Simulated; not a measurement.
# Sn4Nb10Ga2, a composed functional: a self-consistent calculation at fixed positions

Program: an electronic-structure code (development build), plane waves with its own PAW datasets. The cell is a crystal's, with a point defect. It was generated, and needn't be a real material.

## Input

Lengths are in Å, energies in eV and positions fractional. Keys for the starting density, mixing and convergence are left out.

```yaml
crystal:
  lattice:
    - [0.030205, 0.067679, 5.172979]
    - [5.31556, -5.247593, 2.548176]
    - [5.206852, 5.16909, -2.486413]
  atoms:
    - { symbol: Sn, position: [0.665963, 0.483858, 0.843106] }
    - { symbol: Nb, position: [0.220883, 0.13083, 0.510762] }
    - { symbol: Sn, position: [0.312335, 0.490675, 0.157398] }
    - { symbol: Sn, position: [0.812728, 0.842907, 0.512862] }
    - { symbol: Ga, position: [0.252055, 0.991518, 0.979596] }
    - { symbol: Ga, position: [0.763273, 0.029401, 0.003991] }
    - { symbol: Nb, position: [0.773194, 0.465724, 0.471279] }
    - { symbol: Nb, position: [0.30801, 0.52123, 0.542011] }
    - { symbol: Nb, position: [0.244317, 0.862063, 0.304886] }
    - { symbol: Nb, position: [0.09448, 0.707105, 0.843881] }
    - { symbol: Sn, position: [0.765838, 0.173317, 0.710045] }
    - { symbol: Nb, position: [0.844527, 0.301446, 0.119018] }
    - { symbol: Nb, position: [0.280277, 0.30044, 0.846635] }
    - { symbol: Nb, position: [0.389772, 0.874795, 0.741515] }
    - { symbol: Nb, position: [0.701287, 0.712344, 0.150017] }
    - { symbol: Nb, position: [0.564634, 0.17218, 0.294504] }
kpoints:
  mp_grid: { grid: [4, 3, 3], shift: [0.5, 0.5, 0.5] }
magnetization:
  spin_polarized: false
scf:
  occupations: { method: fermi_dirac, width: 0.0458 }
  lower_state_search: "off"
hamiltonian:
  pseudopotentials: { kind: paw }
  xc: { exchange: r2scan, correlation: pbe }
basis:
  ecutwfc: 500
```

## Result

- Free energy: -77358.3983 eV per cell, -4834.8999 eV per atom (its zero depends on the PAW datasets)
- Energy extrapolated to zero smearing: -77358.3614 eV per cell
- Valence electrons: 212
- k-points at the start of the run: 18
- Spin: not polarised

Electrons near each atom are the smooth valence density's integral over a sphere (radii in Å: Sn 1.40, Nb 1.40, Ga 1.40). The spheres may overlap, only waves up to 11 Å⁻¹ are summed, and the values aren't ionic charges.

| Atom | Electrons |
|---|---|
| Sn 1 | 13.00 |
| Nb 2 | 11.65 |
| Sn 3 | 12.73 |
| Sn 4 | 12.59 |
| Ga 5 | 12.86 |
| Ga 6 | 12.67 |
| Nb 7 | 11.51 |
| Nb 8 | 11.61 |
| Nb 9 | 11.35 |
| Nb 10 | 11.47 |
| Sn 11 | 12.59 |
| Nb 12 | 11.66 |
| Nb 13 | 11.48 |
| Nb 14 | 11.73 |
| Nb 15 | 11.27 |
| Nb 16 | 11.40 |

Long-wave Fourier components of the smooth valence density, as its integral over the cell times exp(-iG·r), in electrons:

| h k l | d, Å | Re | Im |
|---|---|---|---|
| 0 1 0 | 7.482 | 4.78 | -6.41 |
| 0 0 1 | 7.370 | 8.83 | 7.54 |
| 0 1 1 | 5.261 | 5.43 | -0.92 |
| 0 1 -1 | 5.240 | 2.35 | -5.02 |
| 1 0 0 | 4.687 | -11.4 | 1.21 |
| 1 1 0 | 4.663 | 15.0 | 0.30 |
| 1 0 -1 | 4.619 | -5.49 | -2.47 |
| 1 1 -1 | 4.590 | 5.10 | -4.56 |
| 0 2 0 | 3.741 | 10.2 | 6.15 |
| 0 0 2 | 3.685 | 6.81 | 1.64 |
| 1 -1 0 | 3.518 | -4.67 | -8.48 |
| 1 0 1 | 3.514 | 3.12 | 3.88 |
| 1 1 1 | 3.507 | 8.46 | 1.68 |
| 1 -1 -1 | 3.492 | -8.18 | 5.47 |

This state isn't known to be the ground state.
